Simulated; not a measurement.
# LaSi2Pd2, HSE06: a self-consistent calculation at fixed positions

Program: an electronic-structure code (development build), plane waves with its own PAW datasets. The cell is a known structure type with other elements put in, then strained and with its atoms displaced. It was generated, and needn't be a real material.

## Input

Lengths are in Å, energies in eV and positions fractional. Keys for the starting density, mixing and convergence are left out.

```yaml
crystal:
  lattice:
    - [0.049122, 4.145357, -0.095274]
    - [4.229696, 0.049122, 0.06083]
    - [2.067669, 2.2096, -5.014327]
  atoms:
    - { symbol: La, position: [0.988173, 0.983427, 0.015883] }
    - { symbol: Si, position: [0.333509, 0.358227, 0.228252] }
    - { symbol: Si, position: [0.626325, 0.628853, 0.748722] }
    - { symbol: Pd, position: [0.798189, 0.324812, 0.446655], spin: 1.0 }
    - { symbol: Pd, position: [0.255945, 0.74965, 0.532655], spin: 1.0 }
kpoints:
  mp_grid: { grid: [3, 3, 2], shift: [0, 0, 0] }
magnetization:
  spin_polarized: true
scf:
  occupations: { method: fermi_dirac }
hamiltonian:
  pseudopotentials: { kind: paw }
  xc: hse06
basis:
  ecutwfc: 420
```

## Result

The hybrid ran on the mesh above. Its free energy and density were then corrected to a 5×5×4 mesh, by adding the change that a PBE run showed between the two meshes.

- Free energy: -21481.5369 eV per cell, -4296.3074 eV per atom (its zero depends on the PAW datasets)
- Valence electrons: 55
- k-points at the start of the run: 10
- Spin: collinear, with every site's spin moment under 0.01 μB

Electrons near each atom are the smooth valence density's integral over a sphere (radii in Å: La 1.40, Si 1.40, Pd 1.40). The spheres may overlap, only waves up to 11 Å⁻¹ are summed, and the values aren't ionic charges.

| Atom | Electrons |
|---|---|
| La 1 | 8.25 |
| Si 2 | 4.06 |
| Si 3 | 3.75 |
| Pd 4 | 17.78 |
| Pd 5 | 17.64 |

Long-wave Fourier components of the smooth valence density, as the integral over the cell of the density times exp(-iG·r), in electrons:

| h k l | d, Å | Re | Im |
|---|---|---|---|
| 0 0 1 | 4.992 | -21.7 | -2.63 |
| 0 1 0 | 3.935 | -3.08 | 2.03 |
| 1 0 1 | 3.889 | 6.43 | -1.18 |
| 0 1 1 | 3.852 | 1.80 | -0.16 |
| 1 0 0 | 3.764 | 6.96 | -0.50 |
| 1 1 1 | 2.995 | -16.0 | 8.62 |
| 1 -1 0 | 2.923 | -17.0 | -1.36 |
| 1 0 2 | 2.654 | -4.62 | 0.15 |
| 0 1 -1 | 2.653 | 13.8 | -2.41 |
| 1 -1 1 | 2.583 | 21.9 | 2.07 |
| 1 1 2 | 2.582 | 22.7 | -5.42 |
| 0 1 2 | 2.578 | 9.66 | -0.79 |
| 1 1 0 | 2.554 | 19.8 | -6.99 |
| 1 0 -1 | 2.538 | -4.11 | 2.44 |

This state isn't known to be the ground state.
